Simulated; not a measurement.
# Pd3Tl3Ce3, a composed functional: a self-consistent calculation at fixed positions

Program: an electronic-structure code (development build), plane waves with its own PAW datasets. The cell is strained, with displaced atoms. It was generated, and needn't be a real material.

## Input

Lengths are in Å, energies in eV and positions fractional. Keys for the starting density, mixing and convergence are left out.

```yaml
crystal:
  lattice:
    - [7.651714, 0.046797, -0.021211]
    - [-3.78533, 6.57939, -0.135111]
    - [-0.010722, -0.085052, 3.994621]
  atoms:
    - { symbol: Pd, position: [0.016586, 0.003385, 0.510882] }
    - { symbol: Tl, position: [0.236297, 0.981189, 0.005934] }
    - { symbol: Tl, position: [0.751329, 0.74089, 0.988494] }
    - { symbol: Tl, position: [0.994612, 0.247672, 0.981819] }
    - { symbol: Pd, position: [0.340025, 0.674181, 0.038025] }
    - { symbol: Pd, position: [0.680056, 0.341732, 0.015239] }
    - { symbol: Ce, position: [0.576262, 0.00773, 0.48553] }
    - { symbol: Ce, position: [0.411492, 0.406253, 0.502059] }
    - { symbol: Ce, position: [0.014393, 0.59762, 0.481638] }
kpoints:
  mp_grid: { grid: [3, 3, 5], shift: [0.0, 0.5, 0.5] }
magnetization:
  spin_polarized: false
scf:
  occupations: { method: fermi_dirac, width: 0.1266 }
  lower_state_search: "off"
hamiltonian:
  pseudopotentials: { kind: paw }
  xc:
    exchange: { pbe: { weight: 1.0, kappa: 0.56, mu: 0.1909 } }
    correlation: { pbe: { weight: 1.0, beta: 0.0312 } }
basis:
  ecutwfc: 420
```

## Result

- Free energy: -74832.8689 eV per cell, -8314.7632 eV per atom (its zero depends on the PAW datasets)
- Energy extrapolated to zero smearing: -74832.3674 eV per cell
- Valence electrons: 129
- k-points at the start of the run: 23
- Spin: not polarised

Electrons near each atom are the smooth valence density's integral over a sphere (radii in Å: Pd 1.40, Tl 1.40, Ce 1.40). The spheres may overlap, only waves up to 11 Å⁻¹ are summed, and the values aren't ionic charges.

| Atom | Electrons |
|---|---|
| Pd 1 | 17.48 |
| Tl 2 | 11.58 |
| Tl 3 | 11.49 |
| Tl 4 | 11.50 |
| Pd 5 | 17.41 |
| Pd 6 | 17.40 |
| Ce 7 | 9.38 |
| Ce 8 | 9.35 |
| Ce 9 | 9.41 |

Long-wave Fourier components of the smooth valence density, as its integral over the cell times exp(-iG·r), in electrons:

| h k l | d, Å | Re | Im |
|---|---|---|---|
| 1 0 0 | 6.654 | 5.72 | -1.80 |
| 0 1 0 | 6.598 | 4.37 | 1.51 |
| 1 -1 0 | 6.585 | 2.61 | -2.97 |
| 0 0 1 | 3.992 | 20.1 | -3.71 |
| 1 1 0 | 3.833 | 26.5 | -9.11 |
| 2 -1 0 | 3.826 | 24.8 | 1.21 |
| 1 -2 0 | 3.794 | 21.5 | -5.07 |
| 0 1 -1 | 3.483 | -17.0 | -0.85 |
| 1 0 -1 | 3.463 | -10.1 | -0.11 |
| 1 -1 1 | 3.440 | -13.7 | 5.83 |
| 1 -1 -1 | 3.388 | -14.5 | -3.67 |
| 1 0 1 | 3.384 | -14.2 | 7.14 |
| 0 1 1 | 3.352 | -11.9 | 4.29 |
| 2 0 0 | 3.327 | 2.09 | -2.14 |

This state isn't known to be the ground state.
